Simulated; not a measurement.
# Cl8Ge2, a composed functional: a self-consistent calculation at fixed positions

Program: an electronic-structure code (development build), plane waves with its own PAW datasets. The cell is a known structure type with other elements put in, at an estimated volume. It was generated, and needn't be a real material.

## Input

Lengths are in Å, energies in eV and positions fractional. Keys for the starting density, mixing and convergence are left out.

```yaml
crystal:
  lattice:
    - [-4.061634, 4.061634, 3.627204]
    - [4.061634, -4.061634, 3.627204]
    - [4.061634, 4.061634, -3.627204]
  atoms:
    - { symbol: Cl, position: [0.352, 0.795, 0.557] }
    - { symbol: Cl, position: [0.795, 0.738, 0.443] }
    - { symbol: Cl, position: [0.738, 0.795, 0.943] }
    - { symbol: Cl, position: [0.795, 0.352, 0.057] }
    - { symbol: Cl, position: [0.648, 0.205, 0.443] }
    - { symbol: Cl, position: [0.205, 0.648, 0.943] }
    - { symbol: Cl, position: [0.262, 0.205, 0.057] }
    - { symbol: Cl, position: [0.205, 0.262, 0.557] }
    - { symbol: Ge, position: [0.125, 0.875, 0.25] }
    - { symbol: Ge, position: [0.875, 0.125, 0.75] }
kpoints:
  mp_grid: { grid: [4, 4, 3], shift: [0.5, 0.5, 0.5] }
magnetization:
  spin_polarized: false
scf:
  occupations: { method: fermi_dirac }
  lower_state_search: "off"
hamiltonian:
  pseudopotentials: { kind: paw }
  xc: { exchange: b88, correlation: lda }
basis:
  ecutwfc: 420
```

## Result

- Free energy: -17495.5340 eV per cell, -1749.5534 eV per atom (its zero depends on the PAW datasets)
- Energy extrapolated to zero smearing: -17495.3923 eV per cell
- Valence electrons: 84
- k-points at the start of the run: 16
- Spin: not polarised

Electrons near each atom are the smooth valence density's integral over a sphere (radii in Å: Cl 1.28, Ge 1.40). The spheres may overlap, only waves up to 11 Å⁻¹ are summed, and the values aren't ionic charges.

| Atom | Electrons |
|---|---|
| Cl 1 | 6.10 |
| Cl 2 | 6.10 |
| Cl 3 | 6.10 |
| Cl 4 | 6.10 |
| Cl 5 | 6.10 |
| Cl 6 | 6.10 |
| Cl 7 | 6.10 |
| Cl 8 | 6.10 |
| Ge 9 | 12.35 |
| Ge 10 | 12.35 |

Long-wave Fourier components of the smooth valence density, as its integral over the cell times exp(-iG·r), in electrons:

| h k l | d, Å | Re | Im |
|---|---|---|---|
| 0 1 0 | 5.411 | 15.5 | 0.00 |
| 0 1 -1 | 5.411 | -15.5 | 0.00 |
| 1 0 0 | 5.411 | 15.5 | 0.00 |
| 1 0 -1 | 5.411 | 15.5 | 0.00 |
| 1 -1 1 | 4.062 | -26.0 | 0.00 |
| 1 -1 -1 | 4.062 | 26.0 | 0.00 |
| 2 -1 -1 | 3.248 | 5.56 | 0.00 |
| 0 1 1 | 3.248 | 5.56 | 0.00 |
| 0 1 -2 | 3.248 | -5.56 | 0.00 |
| 1 0 1 | 3.248 | -5.56 | 0.00 |
| 1 0 -2 | 3.248 | -5.56 | 0.00 |
| 1 -2 0 | 3.248 | -5.56 | 0.00 |
| 1 -2 1 | 3.248 | -5.56 | 0.00 |
| 2 -1 0 | 3.248 | -5.56 | 0.00 |

This state isn't known to be the ground state.
